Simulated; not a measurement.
# Bi2Cd2, r2SCAN: a self-consistent calculation at fixed positions

Program: an electronic-structure code (development build), plane waves with its own PAW datasets. The cell is a known structure type with other elements put in, at an estimated volume. It was generated, and needn't be a real material.

## Input

Lengths are in Å, energies in eV and positions fractional. Keys for the starting density, mixing and convergence are left out.

```yaml
crystal:
  lattice:
    - [2.421441, 4.194057, 0.0]
    - [-2.421441, 4.194057, 0.0]
    - [0.0, 0.0, 7.807243]
  atoms:
    - { symbol: Bi, position: [0.3333, 0.3334, 0.382] }
    - { symbol: Bi, position: [0.6666, 0.6667, 0.882] }
    - { symbol: Cd, position: [0.3333, 0.3334, 0.0] }
    - { symbol: Cd, position: [0.6666, 0.6667, 0.5] }
kpoints:
  mp_grid: { grid: [4, 4, 3], shift: [0.0, 0.0, 0.0] }
magnetization:
  spin_polarized: false
scf:
  occupations: { method: methfessel_paxton, width: 0.0807 }
  lower_state_search: "off"
hamiltonian:
  pseudopotentials: { kind: paw }
  xc: r2scan
basis:
  ecutwfc: 500
```

## Result

- Free energy: -41357.3917 eV per cell, -10339.3479 eV per atom (its zero depends on the PAW datasets)
- Energy extrapolated to zero smearing: -41357.3912 eV per cell
- Valence electrons: 70
- k-points at the start of the run: 14
- Spin: not polarised

Electrons near each atom are the smooth valence density's integral over a sphere (radii in Å: Bi 1.40, Cd 1.40). The spheres may overlap, only waves up to 11 Å⁻¹ are summed, and the values aren't ionic charges.

| Atom | Electrons |
|---|---|
| Bi 1 | 12.83 |
| Bi 2 | 12.83 |
| Cd 3 | 18.68 |
| Cd 4 | 18.68 |

Long-wave Fourier components of the smooth valence density, as its integral over the cell times exp(-iG·r), in electrons:

| h k l | d, Å | Re | Im |
|---|---|---|---|
| 0 1 0 | 4.194 | -26.5 | 0.01 |
| 1 0 0 | 4.194 | -26.5 | -0.01 |
| 1 1 0 | 4.194 | -26.5 | 0.00 |
| 0 0 2 | 3.904 | 32.8 | 19.8 |
| 0 1 1 | 3.695 | -11.2 | -14.0 |
| 0 1 -1 | 3.695 | 11.2 | -14.0 |
| 1 0 1 | 3.695 | -11.2 | -14.0 |
| 1 0 -1 | 3.695 | 11.2 | -14.0 |
| 1 1 1 | 3.695 | 11.2 | 14.0 |
| 1 1 -1 | 3.695 | -11.2 | 14.0 |
| 0 1 2 | 2.857 | -13.7 | -7.41 |
| 0 1 -2 | 2.857 | -13.6 | 7.42 |
| 1 0 2 | 2.857 | -13.6 | -7.42 |
| 1 0 -2 | 2.857 | -13.7 | 7.41 |

This state isn't known to be the ground state.
